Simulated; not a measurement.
# O6Sc2Pt2, a composed functional: a self-consistent calculation at fixed positions

Program: an electronic-structure code (development build), plane waves with its own PAW datasets. The cell is a known structure type with other elements put in, at an estimated volume, with no exact symmetry. It was generated, and needn't be a real material.

## Input

Lengths are in Å, energies in eV and positions fractional. Keys for the starting density, mixing and convergence are left out.

```yaml
crystal:
  lattice:
    - [3.07587423, -0.03179721, -0.02377111]
    - [1.58839455, -4.84223851, -0.00241494]
    - [0.05591105, 0.01403826, -7.14897949]
  atoms:
    - { symbol: O, position: [0.930927, 0.196751, 0.729303] }
    - { symbol: O, position: [0.08973, 0.866311, 0.23682] }
    - { symbol: Sc, position: [0.216131, 0.489956, 0.7471] }
    - { symbol: Sc, position: [0.741948, 0.491251, 0.254952] }
    - { symbol: O, position: [0.634603, 0.741876, 0.951854] }
    - { symbol: O, position: [0.336349, 0.251519, 0.458482] }
    - { symbol: O, position: [0.350374, 0.244076, 0.05414] }
    - { symbol: O, position: [0.679863, 0.753047, 0.54209] }
    - { symbol: Pt, position: [0.974253, 0.984018, 0.00016] }
    - { symbol: Pt, position: [0.971645, 0.011229, 0.503535] }
kpoints:
  mp_grid: { grid: [6, 4, 3], shift: [0.0, 0.5, 0.5] }
magnetization:
  spin_polarized: false
scf:
  occupations: { method: cold, width: 0.0506 }
  lower_state_search: "off"
hamiltonian:
  pseudopotentials: { kind: paw }
  xc: { exchange: pbe, correlation: pbe }
basis:
  ecutwfc: 420
```

## Result

- Free energy: -32719.6277 eV per cell, -3271.9628 eV per atom (its zero depends on the PAW datasets)
- Energy extrapolated to zero smearing: -32719.6275 eV per cell
- Valence electrons: 94
- k-points at the start of the run: 36
- Spin: not polarised

Electrons near each atom are the smooth valence density's integral over a sphere (radii in Å: O 0.95, Sc 1.40, Pt 1.40). The spheres may overlap, only waves up to 11 Å⁻¹ are summed, and the values aren't ionic charges.

| Atom | Electrons |
|---|---|
| O 1 | 5.85 |
| O 2 | 5.86 |
| Sc 3 | 9.80 |
| Sc 4 | 9.49 |
| O 5 | 5.78 |
| O 6 | 5.80 |
| O 7 | 5.72 |
| O 8 | 5.79 |
| Pt 9 | 18.00 |
| Pt 10 | 18.18 |

Long-wave Fourier components of the smooth valence density, as its integral over the cell times exp(-iG·r), in electrons:

| h k l | d, Å | Re | Im |
|---|---|---|---|
| 0 0 1 | 7.148 | -0.94 | 0.14 |
| 0 1 0 | 4.825 | 17.2 | -1.64 |
| 0 1 -1 | 4.007 | -2.52 | 4.83 |
| 0 1 1 | 3.992 | 3.10 | 1.68 |
| 0 0 2 | 3.574 | 16.9 | -2.74 |
| 1 1 0 | 2.948 | 12.3 | 1.58 |
| 1 0 0 | 2.913 | 19.6 | 3.06 |
| 0 1 -2 | 2.878 | 29.7 | 3.70 |
| 0 1 2 | 2.866 | 26.9 | 0.24 |
| 1 1 1 | 2.738 | -3.82 | -1.93 |
| 1 0 1 | 2.712 | 2.04 | 1.06 |
| 1 1 -1 | 2.712 | 5.20 | 3.87 |
| 1 0 -1 | 2.682 | -4.66 | -3.08 |
| 0 2 0 | 2.413 | 8.50 | 2.71 |

This state isn't known to be the ground state.
